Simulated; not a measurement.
# Ge6Ta3, r2SCAN: a self-consistent calculation at fixed positions

Program: an electronic-structure code (development build), plane waves with its own PAW datasets. The cell is strained, with displaced atoms. It was generated, and needn't be a real material.

## Input

Lengths are in Å, energies in eV and positions fractional. Keys for the starting density, mixing and convergence are left out.

```yaml
crystal:
  lattice:
    - [2.474782, 4.303743, -0.012708]
    - [-2.501302, 4.319054, -0.012416]
    - [-0.000398, -0.019769, 6.713786]
  atoms:
    - { symbol: Ge, position: [0.141727, 0.172496, 0.473749] }
    - { symbol: Ge, position: [0.841593, 0.31246, 0.834321] }
    - { symbol: Ge, position: [0.690523, 0.16425, 0.188314] }
    - { symbol: Ge, position: [0.842784, 0.831523, 0.483906] }
    - { symbol: Ge, position: [0.127147, 0.706449, 0.822868] }
    - { symbol: Ge, position: [0.324473, 0.834232, 0.151404] }
    - { symbol: Ta, position: [0.541717, 0.462681, 0.487878] }
    - { symbol: Ta, position: [0.509997, 0.990758, 0.831707] }
    - { symbol: Ta, position: [0.971079, 0.49897, 0.172933] }
kpoints:
  mp_grid: { grid: [4, 4, 3], shift: [0.5, 0.5, 0.5] }
magnetization:
  spin_polarized: false
scf:
  occupations: { method: fermi_dirac }
  lower_state_search: "off"
hamiltonian:
  pseudopotentials: { kind: paw }
  xc: r2scan
basis:
  ecutwfc: 500
```

## Result

- Free energy: -55650.6748 eV per cell, -6183.4083 eV per atom (its zero depends on the PAW datasets)
- Energy extrapolated to zero smearing: -55650.6240 eV per cell
- Valence electrons: 123
- k-points at the start of the run: 24
- Spin: not polarised

Electrons near each atom are the smooth valence density's integral over a sphere (radii in Å: Ge 1.40, Ta 1.40). The spheres may overlap, only waves up to 11 Å⁻¹ are summed, and the values aren't ionic charges.

| Atom | Electrons |
|---|---|
| Ge 1 | 13.29 |
| Ge 2 | 13.21 |
| Ge 3 | 13.42 |
| Ge 4 | 13.36 |
| Ge 5 | 13.21 |
| Ge 6 | 13.25 |
| Ta 7 | 11.36 |
| Ta 8 | 11.13 |
| Ta 9 | 11.39 |

Long-wave Fourier components of the smooth valence density, as its integral over the cell times exp(-iG·r), in electrons:

| h k l | d, Å | Re | Im |
|---|---|---|---|
| 0 0 1 | 6.714 | -1.42 | -4.16 |
| 0 1 0 | 4.321 | 6.20 | -1.34 |
| 1 1 0 | 4.311 | 6.73 | -2.38 |
| 1 0 0 | 4.298 | 9.40 | 7.16 |
| 0 1 -1 | 3.638 | 2.63 | 5.82 |
| 1 1 -1 | 3.637 | 6.89 | -2.44 |
| 0 1 1 | 3.629 | -3.20 | 1.35 |
| 1 0 -1 | 3.625 | -4.19 | -6.68 |
| 1 1 1 | 3.618 | 2.46 | -2.74 |
| 1 0 1 | 3.615 | -1.94 | 1.72 |
| 0 0 2 | 3.357 | -2.93 | 6.99 |
| 1 1 -2 | 2.656 | -4.91 | -1.52 |
| 0 1 -2 | 2.655 | -1.56 | 2.19 |
| 1 0 -2 | 2.650 | 4.22 | -9.81 |

This state isn't known to be the ground state.
